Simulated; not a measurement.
# Cu2Ga2S4, PBE: a self-consistent calculation at fixed positions

Program: an electronic-structure code (development build), plane waves with its own PAW datasets. The cell is strained, with displaced atoms. It was generated, and needn't be a real material.

## Input

Lengths are in Å, energies in eV and positions fractional. Keys for the starting density, mixing and convergence are left out.

```yaml
crystal:
  lattice:
    - [-0.031083, 5.410714, -0.025098]
    - [5.439396, -0.031083, 0.061876]
    - [2.643563, 2.714392, -5.374677]
  atoms:
    - { symbol: Cu, position: [0.993229, 0.009426, 0.00282] }
    - { symbol: Cu, position: [0.715296, 0.235143, 0.487738] }
    - { symbol: Ga, position: [0.487925, 0.494435, 0.984127] }
    - { symbol: Ga, position: [0.266665, 0.724631, 0.492226] }
    - { symbol: S, position: [0.371866, 0.38459, 0.766034] }
    - { symbol: S, position: [0.610104, 0.147363, 0.246007] }
    - { symbol: S, position: [0.875379, 0.860826, 0.747328] }
    - { symbol: S, position: [0.155349, 0.630362, 0.240227] }
kpoints:
  mp_grid: { grid: [4, 4, 4], shift: [0.0, 0.5, 0.5] }
magnetization:
  spin_polarized: false
scf:
  occupations: { method: fermi_dirac }
  lower_state_search: "off"
hamiltonian:
  pseudopotentials: { kind: paw }
  xc: pbe
basis:
  ecutwfc: 420
```

## Result

- Free energy: -24428.3340 eV per cell, -3053.5418 eV per atom (its zero depends on the PAW datasets)
- Energy extrapolated to zero smearing: -24428.3338 eV per cell
- Valence electrons: 88
- k-points at the start of the run: 32
- Spin: not polarised

Electrons near each atom are the smooth valence density's integral over a sphere (radii in Å: Cu 1.40, Ga 1.40, S 1.32). The spheres may overlap, only waves up to 11 Å⁻¹ are summed, and the values aren't ionic charges.

| Atom | Electrons |
|---|---|
| Cu 1 | 18.49 |
| Cu 2 | 18.62 |
| Ga 3 | 12.55 |
| Ga 4 | 12.21 |
| S 5 | 5.61 |
| S 6 | 5.54 |
| S 7 | 5.35 |
| S 8 | 5.45 |

Long-wave Fourier components of the smooth valence density, as the integral over the cell of the density times exp(-iG·r), in electrons:

| h k l | d, Å | Re | Im |
|---|---|---|---|
| 0 0 1 | 5.392 | 0.82 | -1.10 |
| 0 1 0 | 4.900 | 5.06 | -7.31 |
| 1 0 1 | 4.853 | 10.6 | -6.29 |
| 1 0 0 | 4.818 | 0.42 | 4.71 |
| 0 1 1 | 4.812 | 4.14 | 2.94 |
| 1 -1 0 | 3.857 | 0.52 | 2.36 |
| 1 1 1 | 3.814 | 1.03 | -6.09 |
| 1 -1 1 | 3.171 | 47.5 | 15.0 |
| 1 1 0 | 3.128 | 47.9 | 17.0 |
| 1 -1 -1 | 3.104 | 47.5 | -11.8 |
| 1 1 2 | 3.100 | 45.1 | -0.94 |
| 0 1 -1 | 3.030 | 6.55 | 5.59 |
| 1 0 2 | 3.006 | 1.34 | 2.29 |
| 1 0 -1 | 2.982 | 9.27 | -5.34 |

This state isn't known to be the ground state.
